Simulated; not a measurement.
# Co4As8, a composed functional: a self-consistent calculation at fixed positions

Program: an electronic-structure code (development build), plane waves with its own PAW datasets. The cell is a slab in vacuum. It was generated, and needn't be a real material.

## Input

Lengths are in Å, energies in eV and positions fractional. Keys for the starting density, mixing and convergence are left out.

```yaml
crystal:
  lattice:
    - [5.921207, 0.0, 0.0]
    - [-0.107479, -6.06393, 0.0]
    - [0.0, 0.0, 21.44430195]
  atoms:
    - { symbol: Co, position: [0.900548, 0.916435, 0.56384799] }
    - { symbol: Co, position: [0.444207, 0.454138, 0.54936732] }
    - { symbol: Co, position: [0.956735, 0.602318, 0.44265022] }
    - { symbol: Co, position: [0.448956, 0.124941, 0.43619813] }
    - { symbol: As, position: [0.31791, 0.036052, 0.53662883] }
    - { symbol: As, position: [0.78549, 0.338978, 0.59518696] }
    - { symbol: As, position: [0.614325, 0.543262, 0.47078854] }
    - { symbol: As, position: [0.105923, 0.222241, 0.43171566] }
    - { symbol: As, position: [0.555574, 0.769771, 0.60362431] }
    - { symbol: As, position: [0.099561, 0.584239, 0.54573679] }
    - { symbol: As, position: [0.365238, 0.768804, 0.39637569] }
    - { symbol: As, position: [0.8047, 0.984874, 0.4683015] }
kpoints:
  mp_grid: { grid: [3, 3, 1], shift: [0.5, 0.0, 0.0] }
magnetization:
  spin_polarized: false
scf:
  occupations: { method: fermi_dirac, width: 0.0404 }
  lower_state_search: "off"
hamiltonian:
  pseudopotentials: { kind: paw }
  xc: { exchange: r2scan, correlation: pbesol }
efield:
  axis: 3
  dipole_correction: true
  amplitude: -0.09
basis:
  ecutwfc: 500
```

## Result

- Free energy: -59498.9617 eV per cell, -4958.2468 eV per atom (its zero depends on the PAW datasets)
- Energy extrapolated to zero smearing: -59498.9353 eV per cell
- Valence electrons: 188
- k-points at the start of the run: 5
- Spin: not polarised

Electrons near each atom are the smooth valence density's integral over a sphere (radii in Å: Co 1.39, As 1.40). The spheres may overlap, only waves up to 11 Å⁻¹ are summed, and the values aren't ionic charges.

| Atom | Electrons |
|---|---|
| Co 1 | 16.82 |
| Co 2 | 17.39 |
| Co 3 | 16.80 |
| Co 4 | 16.99 |
| As 5 | 14.03 |
| As 6 | 13.90 |
| As 7 | 14.57 |
| As 8 | 14.22 |
| As 9 | 14.04 |
| As 10 | 14.26 |
| As 11 | 13.89 |
| As 12 | 14.33 |

Long-wave Fourier components of the smooth valence density, as its integral over the cell times exp(-iG·r), in electrons:

| h k l | d, Å | Re | Im |
|---|---|---|---|
| 0 0 1 | 21.444 | -170 | 3.38 |
| 0 0 2 | 10.722 | 123 | -4.74 |
| 0 0 3 | 7.148 | -61.9 | 3.22 |
| 0 1 0 | 6.064 | -2.57 | 12.4 |
| 1 0 0 | 5.920 | -10.0 | 3.75 |
| 0 1 1 | 5.835 | 0.51 | -14.3 |
| 0 1 -1 | 5.835 | 4.58 | -4.99 |
| 1 0 1 | 5.707 | -5.45 | -4.46 |
| 1 0 -1 | 5.707 | 20.1 | -2.01 |
| 0 0 4 | 5.361 | 4.29 | 0.51 |
| 0 1 2 | 5.278 | 2.07 | 10.6 |
| 0 1 -2 | 5.278 | -7.03 | -4.84 |
| 1 0 2 | 5.183 | 17.4 | 4.02 |
| 1 0 -2 | 5.183 | -19.3 | -0.14 |

This state isn't known to be the ground state.
